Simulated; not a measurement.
# ZrS, r2SCAN: a self-consistent calculation at fixed positions

Program: an electronic-structure code (development build), plane waves with its own PAW datasets. The cell is a known structure type with other elements put in, at an estimated volume. It was generated, and needn't be a real material.

## Input

Lengths are in Å, energies in eV and positions fractional. Keys for the starting density, mixing and convergence are left out.

```yaml
crystal:
  lattice:
    - [0.0, 2.747067, 2.747067]
    - [2.747067, 0.0, 2.747067]
    - [2.747067, 2.747067, 0.0]
  atoms:
    - { symbol: Zr, position: [0.0, 0.0, 0.0] }
    - { symbol: S, position: [0.5, 0.5, 0.5] }
kpoints:
  mp_grid: { grid: [6, 6, 6], shift: [0.0, 0.0, 0.0] }
magnetization:
  spin_polarized: false
scf:
  occupations: { method: gaussian, width: 0.0808 }
  lower_state_search: "off"
hamiltonian:
  pseudopotentials: { kind: paw }
  xc: r2scan
basis:
  ecutwfc: 500
```

## Result

- Free energy: -5103.6284 eV per cell, -2551.8142 eV per atom (its zero depends on the PAW datasets)
- Energy extrapolated to zero smearing: -5103.6234 eV per cell
- Valence electrons: 18
- k-points at the start of the run: 16
- Spin: not polarised

Electrons near each atom are the smooth valence density's integral over a sphere (radii in Å: Zr 1.40, S 1.32). The spheres may overlap, only waves up to 11 Å⁻¹ are summed, and the values aren't ionic charges.

| Atom | Electrons |
|---|---|
| Zr 1 | 9.88 |
| S 2 | 5.50 |

Long-wave Fourier components of the smooth valence density, as its integral over the cell times exp(-iG·r), in electrons:

| h k l | d, Å | Re | Im |
|---|---|---|---|
| 0 0 1 | 3.172 | 3.36 | 0.00 |
| 0 1 0 | 3.172 | 3.36 | 0.00 |
| 1 0 0 | 3.172 | 3.36 | 0.00 |
| 1 1 1 | 3.172 | 3.36 | 0.00 |
| 0 1 1 | 2.747 | 7.46 | 0.00 |
| 1 0 1 | 2.747 | 7.46 | 0.00 |
| 1 1 0 | 2.747 | 7.46 | 0.00 |
| 1 2 1 | 1.942 | 3.67 | 0.00 |
| 2 1 1 | 1.942 | 3.67 | 0.00 |
| 0 1 -1 | 1.942 | 3.67 | 0.00 |
| 1 0 -1 | 1.942 | 3.67 | 0.00 |
| 1 1 2 | 1.942 | 3.67 | 0.00 |
| 1 -1 0 | 1.942 | 3.67 | 0.00 |
| 1 1 -1 | 1.657 | 1.86 | 0.00 |

This state isn't known to be the ground state.
